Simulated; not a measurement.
# Ag2Be4, PBE with spin-orbit coupling: a self-consistent calculation at fixed positions

Program: an electronic-structure code (development build), plane waves with its own PAW datasets. The cell is strained, with displaced atoms. It was generated, and needn't be a real material.

## Input

Lengths are in Å, energies in eV and positions fractional. Keys for the starting density, mixing and convergence are left out.

```yaml
crystal:
  lattice:
    - [-0.043129, 3.173452, 3.145078]
    - [3.092932, 0.007928, 3.094021]
    - [3.093511, 3.122974, 0.007349]
  atoms:
    - { symbol: Ag, position: [0.013758, 0.009673, 0.023218] }
    - { symbol: Ag, position: [0.307168, 0.22111, 0.260668] }
    - { symbol: Be, position: [0.613947, 0.67831, 0.64179] }
    - { symbol: Be, position: [0.161153, 0.623199, 0.599229] }
    - { symbol: Be, position: [0.612345, 0.636113, 0.112183] }
    - { symbol: Be, position: [0.635345, 0.109856, 0.678418] }
kpoints:
  mp_grid: { grid: [5, 5, 5], shift: [0.0, 0.5, 0.0] }
magnetization:
  noncollinear: true
  spin_orbit: true
scf:
  occupations: { method: fermi_dirac }
hamiltonian:
  pseudopotentials: { kind: paw_fr }
  xc: pbe
basis:
  ecutwfc: 420
```

## Result

- Free energy: -15555.9058 eV per cell, -2592.6510 eV per atom (its zero depends on the PAW datasets)
- Energy extrapolated to zero smearing: -15555.8931 eV per cell
- Valence electrons: 46
- k-points at the start of the run: 63
- Spin: spinor wavefunctions, with every site's spin moment under 0.01 μB

Electrons near each atom are the smooth valence density's integral over a sphere (radii in Å: Ag 1.40, Be 1.31). The spheres may overlap, only waves up to 11 Å⁻¹ are summed, and the values aren't ionic charges.

| Atom | Electrons |
|---|---|
| Ag 1 | 18.47 |
| Ag 2 | 18.50 |
| Be 3 | 2.38 |
| Be 4 | 2.26 |
| Be 5 | 2.41 |
| Be 6 | 2.35 |

Long-wave Fourier components of the smooth valence density, as its integral over the cell times exp(-iG·r), in electrons:

| h k l | d, Å | Re | Im |
|---|---|---|---|
| 1 0 0 | 3.664 | 7.61 | -13.5 |
| 1 1 1 | 3.597 | 15.7 | 8.22 |
| 0 0 1 | 3.586 | 12.0 | -14.6 |
| 0 1 0 | 3.585 | 15.7 | -13.1 |
| 1 0 1 | 3.144 | 0.40 | 2.43 |
| 1 1 0 | 3.115 | -0.01 | 0.38 |
| 0 1 1 | 3.114 | -0.23 | -4.06 |
| 2 1 1 | 2.234 | 16.8 | -8.84 |
| 1 -1 0 | 2.227 | 17.7 | -4.92 |
| 1 0 -1 | 2.218 | 18.6 | -1.97 |
| 1 1 2 | 2.198 | 17.4 | -6.89 |
| 0 1 -1 | 2.193 | 18.4 | 2.98 |
| 1 2 1 | 2.187 | 18.1 | -3.70 |
| 2 0 1 | 1.912 | 12.9 | 2.98 |

This state isn't known to be the ground state.
